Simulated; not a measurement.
# Li4Pb2CdAg, a composed functional: a self-consistent calculation at fixed positions

Program: an electronic-structure code (development build), plane waves with its own PAW datasets. The cell is a crystal's, with a point defect. It was generated, and needn't be a real material.

## Input

Lengths are in Å, energies in eV and positions fractional. Keys for the starting density, mixing and convergence are left out.

```yaml
crystal:
  lattice:
    - [-3.365783, 6.587155, 3.255875]
    - [3.336906, -0.014165, 3.255327]
    - [3.327386, 3.276701, -0.004644]
  atoms:
    - { symbol: Li, position: [0.155669, 0.304294, 0.250978] }
    - { symbol: Li, position: [0.622398, 0.872957, 0.246441] }
    - { symbol: Pb, position: [0.992368, 0.996407, 0.017869] }
    - { symbol: Pb, position: [0.499602, 0.486406, 0.972766] }
    - { symbol: Cd, position: [0.382809, 0.093162, 0.764916] }
    - { symbol: Ag, position: [0.858382, 0.650327, 0.736233] }
    - { symbol: Li, position: [0.223149, 0.795705, 0.535601] }
    - { symbol: Li, position: [0.752374, 0.263555, 0.438364] }
kpoints:
  mp_grid: { grid: [3, 5, 5], shift: [0.5, 0.0, 0.0] }
magnetization:
  spin_polarized: false
scf:
  occupations: { method: fermi_dirac, width: 0.0398 }
  lower_state_search: "off"
hamiltonian:
  pseudopotentials: { kind: paw }
  xc: { exchange: r2scan, correlation: pbesol }
basis:
  ecutwfc: 500
```

## Result

- Free energy: -40584.0333 eV per cell, -5073.0042 eV per atom (its zero depends on the PAW datasets)
- Energy extrapolated to zero smearing: -40584.0305 eV per cell
- Valence electrons: 79
- k-points at the start of the run: 38
- Spin: not polarised

Electrons near each atom are the smooth valence density's integral over a sphere (radii in Å: Li 1.40, Pb 1.40, Cd 1.40, Ag 1.40). The spheres may overlap, only waves up to 11 Å⁻¹ are summed, and the values aren't ionic charges.

| Atom | Electrons |
|---|---|
| Li 1 | 2.79 |
| Li 2 | 2.72 |
| Pb 3 | 12.21 |
| Pb 4 | 12.32 |
| Cd 5 | 18.91 |
| Ag 6 | 18.20 |
| Li 7 | 2.69 |
| Li 8 | 2.65 |

Long-wave Fourier components of the smooth valence density, as its integral over the cell times exp(-iG·r), in electrons:

| h k l | d, Å | Re | Im |
|---|---|---|---|
| 1 0 0 | 7.627 | -2.56 | 1.52 |
| 0 1 1 | 4.002 | -3.33 | -1.37 |
| 1 0 1 | 3.962 | -2.25 | -5.96 |
| 0 1 0 | 3.943 | 5.58 | 2.19 |
| 2 0 0 | 3.814 | 12.3 | 26.0 |
| 1 -1 0 | 3.813 | 16.0 | -27.0 |
| 0 0 1 | 3.799 | 14.7 | 25.9 |
| 1 1 1 | 3.792 | 15.1 | -23.7 |
| 1 -1 -1 | 3.339 | -11.4 | 0.72 |
| 2 0 1 | 3.289 | -10.5 | 1.67 |
| 1 1 0 | 3.258 | -11.1 | -1.09 |
| 2 -1 0 | 3.048 | 4.88 | 6.23 |
| 1 0 -1 | 3.025 | -2.10 | 2.51 |
| 2 1 1 | 3.001 | 1.50 | -0.15 |

This state isn't known to be the ground state.
